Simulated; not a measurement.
# OC2SAlH5, r2SCAN: a self-consistent calculation at fixed positions

Program: an electronic-structure code (development build), plane waves with its own PAW datasets. The system is an isolated atom, molecule or cluster in a periodic box.

## Input

Lengths are in Å, energies in eV and positions fractional. Keys for the starting density, mixing and convergence are left out.

```yaml
crystal:
  lattice:
    - [13.844338, 0.0, 0.0]
    - [0.0, 13.780761, 0.0]
    - [0.0, 0.0, 12.23532]
  atoms:
    - { symbol: O, position: [0.340110759, 0.341679846, 0.505184514] }
    - { symbol: C, position: [0.365346525, 0.427183986, 0.496291065] }
    - { symbol: S, position: [0.385575538, 0.49741246, 0.61516264] }
    - { symbol: C, position: [0.455016441, 0.59853512, 0.546139493] }
    - { symbol: Al, position: [0.586318961, 0.547083578, 0.503061622] }
    - { symbol: H, position: [0.368230084, 0.463737064, 0.417706931] }
    - { symbol: H, position: [0.411149171, 0.618266507, 0.475697653] }
    - { symbol: H, position: [0.458915926, 0.658320154, 0.592728286] }
    - { symbol: H, position: [0.659889241, 0.534619321, 0.58619485] }
    - { symbol: H, position: [0.605680984, 0.534707583, 0.38483736] }
kpoints:
  mp_grid: { grid: [1, 1, 1], shift: [0.0, 0.0, 0.0] }
magnetization:
  spin_polarized: false
scf:
  occupations: { method: gaussian, width: 0.0713 }
  lower_state_search: "off"
hamiltonian:
  pseudopotentials: { kind: paw }
  xc: r2scan
basis:
  ecutwfc: 500
```

## Result

- Free energy: -2595.0345 eV per cell, -259.5034 eV per atom (its zero depends on the PAW datasets)
- Energy extrapolated to zero smearing: -2595.0345 eV per cell
- Valence electrons: 28
- k-points at the start of the run: 1
- Spin: not polarised

Electrons near each atom are the smooth valence density's integral over a sphere (radii in Å: O 0.95, C 1.06, S 1.32, Al 1.40, H 0.66). The spheres may overlap, only waves up to 11 Å⁻¹ are summed, and the values aren't ionic charges.

| Atom | Electrons |
|---|---|
| O 1 | 5.91 |
| C 2 | 4.93 |
| S 3 | 5.61 |
| C 4 | 4.39 |
| Al 5 | 2.57 |
| H 6 | 0.88 |
| H 7 | 0.88 |
| H 8 | 0.99 |
| H 9 | 0.75 |
| H 10 | 0.74 |

Long-wave Fourier components of the smooth valence density, as its integral over the cell times exp(-iG·r), in electrons:

| h k l | d, Å | Re | Im |
|---|---|---|---|
| 1 0 0 | 13.844 | -19.8 | -11.5 |
| 0 1 0 | 13.781 | -22.4 | -2.24 |
| 0 0 1 | 12.235 | -24.6 | 4.86 |
| 1 1 0 | 9.767 | 10.8 | 7.90 |
| 1 -1 0 | 9.767 | 21.3 | 8.51 |
| 1 0 1 | 9.168 | 19.8 | 6.72 |
| 1 0 -1 | 9.168 | 14.8 | 14.1 |
| 0 1 1 | 9.149 | 18.4 | -1.74 |
| 0 1 -1 | 9.149 | 20.1 | 6.71 |
| 1 1 1 | 7.633 | -10.2 | -3.93 |
| 1 1 -1 | 7.633 | -7.34 | -10.5 |
| 1 -1 1 | 7.633 | -21.9 | -4.28 |
| 1 -1 -1 | 7.633 | -15.8 | -10.3 |
| 2 0 0 | 6.922 | 2.69 | 14.2 |

This state isn't known to be the ground state.
